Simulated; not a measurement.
# O6F2Be4B2, PBE: a self-consistent calculation at fixed positions

Program: an electronic-structure code (development build), plane waves with its own PAW datasets. The cell is strained, with displaced atoms. It was generated, and needn't be a real material.

## Input

Lengths are in Å, energies in eV and positions fractional. Keys for the starting density, mixing and convergence are left out.

```yaml
crystal:
  lattice:
    - [3.866223, 2.226906, 0.015011]
    - [3.883348, -2.256562, 0.009841]
    - [2.548864, -0.019542, -8.293044]
  atoms:
    - { symbol: O, position: [0.053276, 0.96917, 0.254155] }
    - { symbol: O, position: [0.959955, 0.062405, 0.741483] }
    - { symbol: F, position: [0.511951, 0.974459, 0.012132] }
    - { symbol: F, position: [0.006376, 0.514817, 0.50458] }
    - { symbol: Be, position: [0.431544, 0.93724, 0.19368] }
    - { symbol: Be, position: [0.080786, 0.537926, 0.339456] }
    - { symbol: Be, position: [0.558376, 0.067887, 0.803218] }
    - { symbol: Be, position: [0.915816, 0.448235, 0.688234] }
    - { symbol: B, position: [0.757161, 0.233644, 0.246064] }
    - { symbol: B, position: [0.270957, 0.725194, 0.745341] }
    - { symbol: O, position: [0.520061, 0.755688, 0.746395] }
    - { symbol: O, position: [0.288091, 0.382646, 0.747165] }
    - { symbol: O, position: [0.402621, 0.25371, 0.239001] }
    - { symbol: O, position: [0.765465, 0.550331, 0.248687] }
kpoints:
  mp_grid: { grid: [5, 5, 2], shift: [0.0, 0.0, 0.5] }
magnetization:
  spin_polarized: false
scf:
  occupations: { method: fermi_dirac }
  lower_state_search: "off"
hamiltonian:
  pseudopotentials: { kind: paw }
  xc: pbe
basis:
  ecutwfc: 420
```

## Result

- Free energy: -5718.9279 eV per cell, -408.4949 eV per atom (its zero depends on the PAW datasets)
- Energy extrapolated to zero smearing: -5718.9279 eV per cell
- Valence electrons: 64
- k-points at the start of the run: 25
- Spin: not polarised

Electrons near each atom are the smooth valence density's integral over a sphere (radii in Å: O 0.95, F 0.96, Be 1.31, B 1.15). The spheres may overlap, only waves up to 11 Å⁻¹ are summed, and the values aren't ionic charges.

| Atom | Electrons |
|---|---|
| O 1 | 6.07 |
| O 2 | 5.92 |
| F 3 | 6.81 |
| F 4 | 6.89 |
| Be 5 | 5.60 |
| Be 6 | 5.19 |
| Be 7 | 4.76 |
| Be 8 | 4.65 |
| B 9 | 5.00 |
| B 10 | 5.55 |
| O 11 | 6.16 |
| O 12 | 5.98 |
| O 13 | 5.92 |
| O 14 | 5.90 |

Long-wave Fourier components of the smooth valence density, as the integral over the cell of the density times exp(-iG·r), in electrons:

| h k l | d, Å | Re | Im |
|---|---|---|---|
| 0 0 1 | 8.301 | -0.56 | -0.31 |
| 0 0 2 | 4.151 | -25.0 | -2.89 |
| 0 1 0 | 3.848 | 1.03 | -1.49 |
| 1 0 0 | 3.825 | -0.45 | -2.42 |
| 1 1 1 | 3.824 | -0.51 | 0.96 |
| 0 1 1 | 3.714 | 8.52 | 0.08 |
| 1 1 0 | 3.707 | -9.08 | -2.08 |
| 1 0 1 | 3.688 | -8.18 | -1.40 |
| 0 1 -1 | 3.304 | 15.7 | 0.00 |
| 1 0 -1 | 3.294 | -17.8 | 2.57 |
| 1 1 2 | 3.279 | -15.5 | 3.84 |
| 1 1 -1 | 3.069 | -0.50 | -2.71 |
| 0 1 2 | 3.065 | -1.73 | 3.35 |
| 1 0 2 | 3.046 | 0.51 | 3.59 |

This state isn't known to be the ground state.
